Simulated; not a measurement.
# NaOCN, PBE: a self-consistent calculation at fixed positions

Program: an electronic-structure code (development build), plane waves with its own PAW datasets. The cell matches entry 1010310 of the Crystallography Open Database, at 1.022 times its volume per atom.

## Input

Lengths are in Å, energies in eV and positions fractional. Keys for the starting density, mixing and convergence are left out.

```yaml
crystal:
  lattice:
    - [1.183597, -3.401692, 0.0]
    - [0.0, 1.906757, -3.0556]
    - [4.296486, 3.401692, 0.0]
  atoms:
    - { symbol: Na, position: [0.5, 0.5, 0.5] }
    - { symbol: O, position: [0.92, 0.08, 0.76] }
    - { symbol: C, position: [0.995, 0.005, 0.985] }
    - { symbol: "N", position: [0.075, 0.925, 0.225] }
kpoints:
  mp_grid: { grid: [6, 6, 4], shift: [0.5, 0.5, 0.5] }
magnetization:
  spin_polarized: false
scf:
  occupations: { method: fermi_dirac }
  lower_state_search: "off"
hamiltonian:
  pseudopotentials: { kind: paw }
  xc: pbe
basis:
  ecutwfc: 420
```

## Result

- Free energy: -2689.7561 eV per cell, -672.4390 eV per atom (its zero depends on the PAW datasets)
- Energy extrapolated to zero smearing: -2689.7561 eV per cell
- Valence electrons: 24
- k-points at the start of the run: 42
- Spin: not polarised

Electrons near each atom are the smooth valence density's integral over a sphere (radii in Å: Na 1.40, O 0.95, C 1.06, N 1.02). The spheres may overlap, only waves up to 11 Å⁻¹ are summed, and the values aren't ionic charges.

| Atom | Electrons |
|---|---|
| Na 1 | 8.29 |
| O 2 | 6.14 |
| C 3 | 5.83 |
| N 4 | 5.28 |

Long-wave Fourier components of the smooth valence density, as its integral over the cell times exp(-iG·r), in electrons:

| h k l | d, Å | Re | Im |
|---|---|---|---|
| 0 0 1 | 5.070 | -3.72 | 1.14 |
| 0 1 0 | 3.056 | 2.55 | -0.64 |
| 1 0 0 | 3.056 | 2.55 | 0.64 |
| 1 -1 -1 | 3.056 | 2.55 | -0.64 |
| 1 0 -1 | 2.886 | 12.9 | -1.08 |
| 0 1 1 | 2.886 | 12.9 | 1.08 |
| 1 -1 0 | 2.886 | 12.9 | 1.08 |
| 0 0 2 | 2.535 | 1.11 | -0.26 |
| 0 1 -1 | 2.412 | 5.14 | -0.97 |
| 1 0 1 | 2.412 | 5.14 | 0.97 |
| 1 -1 -2 | 2.412 | 5.14 | -0.97 |
| 0 1 2 | 2.178 | -8.77 | 0.50 |
| 1 0 -2 | 2.178 | -8.77 | -0.50 |
| 1 -1 1 | 2.178 | -8.77 | 0.50 |

This state isn't known to be the ground state.
